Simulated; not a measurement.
# Be, revPBE: a self-consistent calculation at fixed positions

Program: an electronic-structure code (development build), plane waves with its own PAW datasets. The cell is a known structure type with other elements put in, at an estimated volume. It was generated, and needn't be a real material.

## Input

Lengths are in Å, energies in eV and positions fractional. Keys for the starting density, mixing and convergence are left out.

```yaml
crystal:
  lattice:
    - [-1.357543, 1.357543, 1.11993]
    - [1.357543, -1.357543, 1.11993]
    - [1.357543, 1.357543, -1.11993]
  atoms:
    - { symbol: Be, position: [0.0, 0.0, 0.0] }
kpoints:
  mp_grid: { grid: [10, 10, 9], shift: [0.0, 0.0, 0.5] }
magnetization:
  spin_polarized: false
scf:
  occupations: { method: gaussian, width: 0.149 }
  lower_state_search: "off"
hamiltonian:
  pseudopotentials: { kind: paw }
  xc: revpbe
basis:
  ecutwfc: 420
```

## Result

- Free energy: -93.2949 eV per cell, -93.2949 eV per atom (its zero depends on the PAW datasets)
- Energy extrapolated to zero smearing: -93.2942 eV per cell
- Valence electrons: 2
- k-points at the start of the run: 251
- Spin: not polarised

Electrons near each atom are the smooth valence density's integral over a sphere (radii in Å: Be 1.31). The spheres may overlap, only waves up to 11 Å⁻¹ are summed, and the values aren't ionic charges.

| Atom | Electrons |
|---|---|
| Be 1 | 2.30 |

Long-wave Fourier components of the smooth valence density, as its integral over the cell times exp(-iG·r), in electrons:

| h k l | d, Å | Re | Im |
|---|---|---|---|
| 0 0 1 | 1.920 | 0.02 | 0.00 |
| 1 -1 0 | 1.920 | 0.03 | 0.00 |
| 0 1 0 | 1.728 | -0.06 | 0.00 |
| 0 1 -1 | 1.728 | -0.06 | 0.00 |
| 1 0 0 | 1.728 | -0.06 | 0.00 |
| 1 0 -1 | 1.728 | -0.06 | 0.00 |
| 1 -1 1 | 1.357 | -0.04 | 0.00 |
| 1 -1 -1 | 1.357 | -0.04 | 0.00 |
| 1 1 -1 | 1.120 | -0.03 | 0.00 |
| 0 1 1 | 1.067 | -0.02 | 0.00 |
| 0 1 -2 | 1.067 | -0.02 | 0.00 |
| 1 0 1 | 1.067 | -0.02 | 0.00 |
| 1 0 -2 | 1.067 | -0.02 | 0.00 |
| 1 -2 0 | 1.067 | -0.02 | 0.00 |

This state isn't known to be the ground state.
